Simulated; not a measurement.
# AgTl, a composed functional: a self-consistent calculation at fixed positions

Program: an electronic-structure code (development build), plane waves with its own PAW datasets. The cell is a known structure type with other elements put in, then strained and with its atoms displaced. It was generated, and needn't be a real material.

## Input

Lengths are in Å, energies in eV and positions fractional. Keys for the starting density, mixing and convergence are left out.

```yaml
crystal:
  lattice:
    - [3.68227, 0.111179, -0.064773]
    - [0.111179, 3.817638, -0.030757]
    - [-0.064773, -0.030757, 3.905297]
  atoms:
    - { symbol: Ag, position: [0.989911, 0.006991, 0.993247] }
    - { symbol: Tl, position: [0.510803, 0.539796, 0.512638] }
kpoints:
  mp_grid: { grid: [3, 3, 3], shift: [0, 0, 0] }
magnetization:
  spin_polarized: false
scf:
  occupations: { method: fermi_dirac }
hamiltonian:
  pseudopotentials: { kind: paw }
  xc: { preset: r2scan0, exx: 0.332 }
basis:
  ecutwfc: 500
```

## Result

The hybrid ran on the mesh above. Its free energy and density were then corrected to a 5×5×5 mesh, by adding the change that an r2SCAN run showed between the two meshes.

- Free energy: -19057.6983 eV per cell, -9528.8491 eV per atom (its zero depends on the PAW datasets)
- Valence electrons: 32
- k-points at the start of the run: 14
- Spin: not polarised

Electrons near each atom are the smooth valence density's integral over a sphere (radii in Å: Ag 1.40, Tl 1.40). The spheres may overlap, only waves up to 11 Å⁻¹ are summed, and the values aren't ionic charges.

| Atom | Electrons |
|---|---|
| Ag 1 | 17.91 |
| Tl 2 | 11.20 |

Long-wave Fourier components of the smooth valence density, as its integral over the cell times exp(-iG·r), in electrons:

| h k l | d, Å | Re | Im |
|---|---|---|---|
| 0 0 1 | 3.903 | 6.07 | 1.32 |
| 0 1 0 | 3.812 | 6.33 | 1.48 |
| 1 0 0 | 3.676 | 5.99 | 1.48 |
| 0 1 -1 | 2.747 | 17.9 | -2.08 |
| 1 1 0 | 2.728 | 17.7 | -1.70 |
| 1 0 -1 | 2.722 | 18.0 | 0.31 |
| 0 1 1 | 2.708 | 17.5 | -1.98 |
| 1 0 1 | 2.632 | 17.2 | 0.34 |
| 1 -1 0 | 2.572 | 16.7 | 2.23 |
| 1 1 -1 | 2.274 | 5.16 | 0.92 |
| 1 1 1 | 2.200 | 5.29 | 2.36 |
| 1 -1 -1 | 2.161 | 5.04 | -0.54 |
| 1 -1 1 | 2.134 | 4.78 | 0.93 |
| 0 0 2 | 1.952 | 11.8 | 0.11 |

This state isn't known to be the ground state.
